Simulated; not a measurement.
# Fe2K2S4, PBE: a self-consistent calculation at fixed positions

Program: an electronic-structure code (development build), plane waves with its own PAW datasets. The cell is strained, with displaced atoms. It was generated, and needn't be a real material.

## Input

Lengths are in Å, energies in eV and positions fractional. Keys for the starting density, mixing and convergence are left out.

```yaml
crystal:
  lattice:
    - [3.615528, 5.664147, -0.113797]
    - [3.588932, -5.64746, -0.031509]
    - [2.287024, 0.041415, -5.106003]
  atoms:
    - { symbol: Fe, position: [0.000135, 0.986043, 0.776143] }
    - { symbol: Fe, position: [0.987987, 0.993807, 0.246969] }
    - { symbol: K, position: [0.340191, 0.646962, 0.752728] }
    - { symbol: K, position: [0.629464, 0.328899, 0.26644] }
    - { symbol: S, position: [0.322295, 0.080563, 0.8794] }
    - { symbol: S, position: [0.906819, 0.660996, 0.624291] }
    - { symbol: S, position: [0.684784, 0.910327, 0.148249] }
    - { symbol: S, position: [0.083881, 0.32648, 0.387227] }
kpoints:
  mp_grid: { grid: [3, 3, 4], shift: [0.5, 0.0, 0.5] }
magnetization:
  spin_polarized: false
scf:
  occupations: { method: fermi_dirac }
  lower_state_search: "off"
hamiltonian:
  pseudopotentials: { kind: paw }
  xc: pbe
basis:
  ecutwfc: 420
```

## Result

- Free energy: -15648.6790 eV per cell, -1956.0849 eV per atom (its zero depends on the PAW datasets)
- Energy extrapolated to zero smearing: -15648.5256 eV per cell
- Valence electrons: 74
- k-points at the start of the run: 18
- Spin: not polarised

Electrons near each atom are the smooth valence density's integral over a sphere (radii in Å: Fe 1.40, K 1.40, S 1.32). The spheres may overlap, only waves up to 11 Å⁻¹ are summed, and the values aren't ionic charges.

| Atom | Electrons |
|---|---|
| Fe 1 | 15.56 |
| Fe 2 | 15.70 |
| K 3 | 7.83 |
| K 4 | 7.82 |
| S 5 | 5.26 |
| S 6 | 5.16 |
| S 7 | 5.34 |
| S 8 | 5.15 |

Long-wave Fourier components of the smooth valence density, as its integral over the cell times exp(-iG·r), in electrons:

| h k l | d, Å | Re | Im |
|---|---|---|---|
| 1 -1 0 | 5.655 | 25.1 | -0.90 |
| 0 1 0 | 5.650 | 24.1 | 1.24 |
| 1 0 0 | 5.641 | 23.8 | 0.52 |
| 0 0 1 | 5.059 | 1.26 | -0.42 |
| 1 0 1 | 4.763 | 9.49 | -0.09 |
| 0 1 1 | 4.715 | -2.88 | -0.66 |
| 1 -1 1 | 3.797 | 3.31 | -0.97 |
| 1 -1 -1 | 3.744 | 2.28 | 0.63 |
| 1 1 1 | 3.503 | 4.53 | 0.26 |
| 1 -2 0 | 3.266 | 32.2 | -2.71 |
| 2 -1 0 | 3.261 | 31.4 | 1.95 |
| 1 1 0 | 3.258 | 24.2 | 3.86 |
| 0 1 -1 | 3.231 | 18.7 | 2.19 |
| 1 0 -1 | 3.212 | -13.9 | -1.59 |

This state isn't known to be the ground state.
